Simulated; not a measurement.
# S4GeHgCu2, PBE with spin-orbit coupling: a self-consistent calculation at fixed positions

Program: an electronic-structure code (development build), plane waves with its own PAW datasets. The cell is strained, with displaced atoms. It was generated, and needn't be a real material.

## Input

Lengths are in Å, energies in eV and positions fractional. Keys for the starting density, mixing and convergence are left out.

```yaml
crystal:
  lattice:
    - [0.024417, 5.578657, 0.388966]
    - [5.568601, 0.024417, 0.095718]
    - [2.704561, 2.427893, -5.206875]
  atoms:
    - { symbol: S, position: [0.417433, 0.383297, 0.739384] }
    - { symbol: S, position: [0.625311, 0.137733, 0.247436] }
    - { symbol: S, position: [0.862051, 0.866112, 0.740734] }
    - { symbol: S, position: [0.132084, 0.592354, 0.294639] }
    - { symbol: Ge, position: [0.489113, 0.505076, 0.006095] }
    - { symbol: Hg, position: [0.014808, 0.010276, 0.005013] }
    - { symbol: Cu, position: [0.714175, 0.249222, 0.53243], spin: 1, spin_axis: [0.42592, 0.38235, -0.82] }
    - { symbol: Cu, position: [0.273258, 0.744768, 0.508523], spin: 1, spin_axis: [0.42592, 0.38235, -0.82] }
kpoints:
  mp_grid: { grid: [4, 4, 4], shift: [0.5, 0.0, 0.5] }
magnetization:
  noncollinear: true
  spin_orbit: true
scf:
  occupations: { method: fermi_dirac }
hamiltonian:
  pseudopotentials: { kind: paw_fr }
  xc: pbe
basis:
  ecutwfc: 420
```

## Result

- Free energy: -35009.9844 eV per cell, -4376.2481 eV per atom (its zero depends on the PAW datasets)
- Energy extrapolated to zero smearing: -35009.9726 eV per cell
- Valence electrons: 96
- k-points at the start of the run: 64
- Spin: spinor wavefunctions, with every site's spin moment under 0.01 μB

Electrons near each atom are the smooth valence density's integral over a sphere (radii in Å: S 1.32, Ge 1.40, Hg 1.40, Cu 1.40). The spheres may overlap, only waves up to 11 Å⁻¹ are summed, and the values aren't ionic charges.

| Atom | Electrons |
|---|---|
| S 1 | 5.58 |
| S 2 | 5.39 |
| S 3 | 5.32 |
| S 4 | 5.35 |
| Ge 5 | 13.02 |
| Hg 6 | 18.63 |
| Cu 7 | 18.79 |
| Cu 8 | 18.60 |

Long-wave Fourier components of the smooth valence density, as its integral over the cell times exp(-iG·r), in electrons:

| h k l | d, Å | Re | Im |
|---|---|---|---|
| 0 0 1 | 5.408 | -6.95 | 3.59 |
| 1 0 0 | 5.230 | -2.67 | -1.52 |
| 0 1 0 | 5.018 | 3.07 | -1.30 |
| 0 1 1 | 4.884 | 7.40 | -1.45 |
| 1 0 1 | 4.676 | 6.24 | -2.47 |
| 1 1 1 | 3.937 | -6.34 | -1.08 |
| 1 -1 0 | 3.916 | -5.83 | -0.06 |
| 1 1 0 | 3.384 | 54.1 | 12.3 |
| 1 -1 -1 | 3.289 | 51.4 | -6.22 |
| 1 0 -1 | 3.231 | 11.3 | 0.51 |
| 0 1 -1 | 3.073 | 2.81 | -1.40 |
| 1 -1 1 | 3.066 | 52.6 | 7.04 |
| 1 1 2 | 3.014 | 49.4 | -19.0 |
| 0 1 2 | 2.981 | -2.18 | 0.03 |

This state isn't known to be the ground state.
